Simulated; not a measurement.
# CsCl3Au, a composed functional: a self-consistent calculation at fixed positions

Program: an electronic-structure code (development build), plane waves with its own PAW datasets. The cell matches entry 1510091 of the Crystallography Open Database, at 1.036 times its volume per atom.

## Input

Lengths are in Å, energies in eV and positions fractional. Keys for the starting density, mixing and convergence are left out.

```yaml
crystal:
  lattice:
    - [4.82591567, 0.0, 0.0]
    - [0.0, 4.82591567, 0.0]
    - [0.0, 0.0, 4.82591567]
  atoms:
    - { symbol: Cs, position: [0.5, 0.5, 0.5] }
    - { symbol: Cl, position: [0.5, 0.0, 0.0] }
    - { symbol: Cl, position: [0.0, 0.5, 0.0] }
    - { symbol: Cl, position: [0.0, 0.0, 0.5] }
    - { symbol: Au, position: [0.0, 0.0, 0.0] }
kpoints:
  mp_grid: { grid: [4, 4, 4], shift: [0.0, 0.0, 0.0] }
magnetization:
  spin_polarized: false
scf:
  occupations: { method: fermi_dirac }
  lower_state_search: "off"
hamiltonian:
  pseudopotentials: { kind: paw }
  xc: { exchange: pbe, correlation: none }
basis:
  ecutwfc: 420
```

## Result

- Free energy: -21792.9672 eV per cell, -4358.5934 eV per atom (its zero depends on the PAW datasets)
- Energy extrapolated to zero smearing: -21792.9521 eV per cell
- Valence electrons: 49
- k-points at the start of the run: 10
- Spin: not polarised

Electrons near each atom are the smooth valence density's integral over a sphere (radii in Å: Cs 1.40, Cl 1.28, Au 1.40). The spheres may overlap, only waves up to 11 Å⁻¹ are summed, and the values aren't ionic charges.

| Atom | Electrons |
|---|---|
| Cs 1 | 6.73 |
| Cl 2 | 6.37 |
| Cl 3 | 6.37 |
| Cl 4 | 6.37 |
| Au 5 | 18.02 |

Long-wave Fourier components of the smooth valence density, as the integral over the cell of the density times exp(-iG·r), in electrons:

| h k l | d, Å | Re | Im |
|---|---|---|---|
| 0 0 1 | 4.826 | 15.1 | 0.00 |
| 0 1 0 | 4.826 | 15.1 | 0.00 |
| 1 0 0 | 4.826 | 15.1 | 0.00 |
| 0 1 1 | 3.412 | 12.4 | 0.00 |
| 0 1 -1 | 3.412 | 12.4 | 0.00 |
| 1 0 1 | 3.412 | 12.4 | 0.00 |
| 1 0 -1 | 3.412 | 12.4 | 0.00 |
| 1 1 0 | 3.412 | 12.4 | 0.00 |
| 1 -1 0 | 3.412 | 12.4 | 0.00 |
| 1 1 1 | 2.786 | -1.07 | 0.00 |
| 1 1 -1 | 2.786 | -1.07 | 0.00 |
| 1 -1 1 | 2.786 | -1.07 | 0.00 |
| 1 -1 -1 | 2.786 | -1.07 | 0.00 |
| 0 0 2 | 2.413 | 18.1 | 0.00 |

This state isn't known to be the ground state.
